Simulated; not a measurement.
# K2ScF5Na, r2SCAN: a self-consistent calculation at fixed positions

Program: an electronic-structure code (development build), plane waves with its own PAW datasets. The cell is a crystal's, with a point defect. It was generated, and needn't be a real material.

## Input

Lengths are in Å, energies in eV and positions fractional. Keys for the starting density, mixing and convergence are left out.

```yaml
crystal:
  lattice:
    - [-0.238368, 4.027322, 3.943298]
    - [4.171503, -0.26222, 3.96715]
    - [4.0487, 3.928372, -0.139417]
  atoms:
    - { symbol: K, position: [0.24868, 0.251187, 0.261213] }
    - { symbol: K, position: [0.755963, 0.73327, 0.749593] }
    - { symbol: Sc, position: [0.999891, 0.999987, 0.001892] }
    - { symbol: F, position: [0.765918, 0.230908, 0.227874] }
    - { symbol: F, position: [0.237535, 0.758137, 0.23736] }
    - { symbol: F, position: [0.759404, 0.241332, 0.770508] }
    - { symbol: F, position: [0.222796, 0.232534, 0.783799] }
    - { symbol: F, position: [0.763911, 0.776289, 0.233174] }
    - { symbol: Na, position: [0.510788, 0.497093, 0.506415] }
kpoints:
  mp_grid: { grid: [4, 4, 4], shift: [0.5, 0.0, 0.5] }
magnetization:
  spin_polarized: false
scf:
  occupations: { method: methfessel_paxton, width: 0.0334 }
  lower_state_search: "off"
hamiltonian:
  pseudopotentials: { kind: paw }
  xc: r2scan
basis:
  ecutwfc: 500
```

## Result

- Free energy: -10776.2108 eV per cell, -1197.3568 eV per atom (its zero depends on the PAW datasets)
- Energy extrapolated to zero smearing: -10776.2107 eV per cell
- Valence electrons: 73
- k-points at the start of the run: 32
- Spin: not polarised

Electrons near each atom are the smooth valence density's integral over a sphere (radii in Å: K 1.40, Sc 1.40, F 0.96, Na 1.40). The spheres may overlap, only waves up to 11 Å⁻¹ are summed, and the values aren't ionic charges.

| Atom | Electrons |
|---|---|
| K 1 | 7.84 |
| K 2 | 7.84 |
| Sc 3 | 10.93 |
| F 4 | 6.78 |
| F 5 | 6.77 |
| F 6 | 6.79 |
| F 7 | 6.81 |
| F 8 | 6.81 |
| Na 9 | 8.58 |

Long-wave Fourier components of the smooth valence density, as its integral over the cell times exp(-iG·r), in electrons:

| h k l | d, Å | Re | Im |
|---|---|---|---|
| 0 1 0 | 4.907 | 3.15 | -6.60 |
| 1 0 0 | 4.864 | 4.21 | 6.99 |
| 0 0 1 | 4.725 | 4.39 | -6.21 |
| 1 1 1 | 4.511 | 5.37 | -5.69 |
| 0 1 1 | 4.216 | 21.5 | -3.36 |
| 1 0 1 | 4.095 | 9.02 | 0.03 |
| 1 1 0 | 4.021 | 9.34 | -0.69 |
| 1 -1 0 | 3.075 | 17.8 | 0.67 |
| 1 0 -1 | 2.955 | 17.9 | 0.75 |
| 0 1 -1 | 2.931 | 6.82 | 0.61 |
| 1 2 1 | 2.866 | 17.2 | -0.97 |
| 1 1 2 | 2.817 | 16.9 | -3.47 |
| 2 1 1 | 2.811 | 6.33 | -0.88 |
| 1 -1 -1 | 2.600 | -1.83 | -4.11 |

This state isn't known to be the ground state.
